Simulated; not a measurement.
# F6SrYCs2, a composed functional: a self-consistent calculation at fixed positions

Program: an electronic-structure code (development build), plane waves with its own PAW datasets. The cell is a known structure type with other elements put in, then strained and with its atoms displaced. It was generated, and needn't be a real material.

## Input

Lengths are in Å, energies in eV and positions fractional. Keys for the starting density, mixing and convergence are left out.

```yaml
crystal:
  lattice:
    - [0.136194, 4.770909, 4.835597]
    - [4.876597, 0.030103, 4.941688]
    - [4.87865, 4.879052, 0.028051]
  atoms:
    - { symbol: F, position: [0.77292, 0.209532, 0.239582] }
    - { symbol: F, position: [0.22544, 0.764139, 0.244008] }
    - { symbol: F, position: [0.213541, 0.790204, 0.785624] }
    - { symbol: F, position: [0.767174, 0.222137, 0.780135] }
    - { symbol: F, position: [0.212767, 0.22256, 0.791091] }
    - { symbol: F, position: [0.7681, 0.770542, 0.251361] }
    - { symbol: Sr, position: [0.494767, 0.509002, 0.516113] }
    - { symbol: "Y", position: [0.991876, 0.002563, 0.005216] }
    - { symbol: Cs, position: [0.27017, 0.233049, 0.234482] }
    - { symbol: Cs, position: [0.757343, 0.753868, 0.755058] }
kpoints:
  mp_grid: { grid: [4, 3, 3], shift: [0.0, 0.0, 0.0] }
magnetization:
  spin_polarized: false
scf:
  occupations: { method: methfessel_paxton, width: 0.1263 }
  lower_state_search: "off"
hamiltonian:
  pseudopotentials: { kind: paw }
  xc: { exchange: r2scan, correlation: pbe }
basis:
  ecutwfc: 500
```

## Result

- Free energy: -23660.1527 eV per cell, -2366.0153 eV per atom (its zero depends on the PAW datasets)
- Energy extrapolated to zero smearing: -23660.1535 eV per cell
- Valence electrons: 81
- k-points at the start of the run: 19
- Spin: not polarised

Electrons near each atom are the smooth valence density's integral over a sphere (radii in Å: F 0.96, Sr 1.40, Y 1.40, Cs 1.40). The spheres may overlap, only waves up to 11 Å⁻¹ are summed, and the values aren't ionic charges.

| Atom | Electrons |
|---|---|
| F 1 | 6.76 |
| F 2 | 6.74 |
| F 3 | 6.77 |
| F 4 | 6.76 |
| F 5 | 6.75 |
| F 6 | 6.75 |
| Sr 7 | 7.92 |
| Y 8 | 9.07 |
| Cs 9 | 6.69 |
| Cs 10 | 6.68 |

Long-wave Fourier components of the smooth valence density, as its integral over the cell times exp(-iG·r), in electrons:

| h k l | d, Å | Re | Im |
|---|---|---|---|
| 1 1 1 | 5.653 | 6.74 | 0.69 |
| 0 0 1 | 5.610 | 6.78 | -0.02 |
| 0 1 0 | 5.604 | 8.77 | 0.45 |
| 1 0 0 | 5.443 | 6.87 | 0.49 |
| 1 1 0 | 4.873 | 17.0 | 1.03 |
| 1 0 1 | 4.808 | 16.7 | -0.51 |
| 0 1 1 | 4.807 | 17.3 | -3.21 |
| 1 2 1 | 3.471 | 9.03 | 0.26 |
| 0 1 -1 | 3.451 | 7.94 | -1.80 |
| 1 1 2 | 3.450 | 7.75 | -1.15 |
| 2 1 1 | 3.394 | 7.86 | -1.08 |
| 1 0 -1 | 3.375 | 7.88 | -2.04 |
| 1 -1 0 | 3.351 | 7.96 | 0.18 |
| 1 2 0 | 2.960 | -0.01 | 0.25 |

This state isn't known to be the ground state.
